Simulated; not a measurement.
# Re2K2Ge2, LDA: a self-consistent calculation at fixed positions

Program: an electronic-structure code (development build), plane waves with its own PAW datasets. The cell is a known structure type with other elements put in, at an estimated volume. It was generated, and needn't be a real material.

## Input

Lengths are in Å, energies in eV and positions fractional. Keys for the starting density, mixing and convergence are left out.

```yaml
crystal:
  lattice:
    - [4.54437705, 0.0, 0.0]
    - [0.0, 4.54437705, 0.0]
    - [0.0, 0.0, 7.75678052]
  atoms:
    - { symbol: Re, position: [0.0, 0.0, 0.0], spin: 2, spin_axis: [0.44721, 0.0, 0.89443] }
    - { symbol: Re, position: [0.5, 0.5, 0.0], spin: 2, spin_axis: [0.44721, 0.0, -0.89443] }
    - { symbol: K, position: [0.5, 0.0, 0.661] }
    - { symbol: K, position: [0.0, 0.5, 0.339] }
    - { symbol: Ge, position: [0.5, 0.0, 0.205] }
    - { symbol: Ge, position: [0.0, 0.5, 0.795] }
kpoints:
  mp_grid: { grid: [4, 4, 3], shift: [0.5, 0.5, 0.0] }
magnetization:
  noncollinear: true
  spin_orbit: false
scf:
  occupations: { method: fermi_dirac }
hamiltonian:
  pseudopotentials: { kind: paw }
  xc: lda
basis:
  ecutwfc: 420
```

## Result

- Free energy: -32634.9408 eV per cell, -5439.1568 eV per atom (its zero depends on the PAW datasets)
- Energy extrapolated to zero smearing: -32634.8026 eV per cell
- Valence electrons: 76
- k-points at the start of the run: 6
- Spin: spinor wavefunctions
- Total spin moment of the cell: about (0.0, 0.0, 0.0) μB

Electrons near each atom are the smooth valence density's integral over a sphere (radii in Å: Re 1.40, K 1.40, Ge 1.40). The spheres may overlap, only waves up to 11 Å⁻¹ are summed, and the values aren't ionic charges. The spin moments are the program's own, under a smooth weight round each atom that overlaps its neighbours', so an atom can show some of a neighbour's spin and they needn't add up to the total.

| Atom | Electrons | Spin moment (x, y, z), μB |
|---|---|---|
| Re 1 | 13.23 | 0.00, 0.00, 0.10 |
| Re 2 | 13.23 | 0.00, 0.00, -0.10 |
| K 3 | 7.86 | 0.00, 0.00, 0.00 |
| K 4 | 7.86 | 0.00, 0.00, 0.00 |
| Ge 5 | 12.89 | 0.00, 0.00, 0.00 |
| Ge 6 | 12.89 | 0.00, 0.00, 0.00 |

Long-wave Fourier components of the smooth valence density, as its integral over the cell times exp(-iG·r), in electrons:

| h k l | d, Å | Re | Im |
|---|---|---|---|
| 0 0 1 | 7.757 | 26.1 | 0.00 |
| 0 1 1 | 3.921 | 0.00 | -10.8 |
| 0 1 -1 | 3.921 | 0.00 | 10.8 |
| 1 0 1 | 3.921 | 0.00 | 10.8 |
| 1 0 -1 | 3.921 | 0.00 | -10.8 |
| 0 0 2 | 3.878 | -3.66 | 0.00 |
| 1 1 0 | 3.213 | -13.3 | 0.00 |
| 1 -1 0 | 3.213 | -13.3 | 0.00 |
| 1 1 1 | 2.969 | 16.2 | 0.00 |
| 1 1 -1 | 2.969 | 16.2 | 0.00 |
| 1 -1 1 | 2.969 | 16.2 | 0.00 |
| 1 -1 -1 | 2.969 | 16.2 | 0.00 |
| 0 1 2 | 2.950 | 0.00 | -19.1 |
| 0 1 -2 | 2.950 | 0.00 | 19.1 |

A later search on this cell and these settings reached a state 1.3 meV per atom lower, so the state above isn't the ground state.
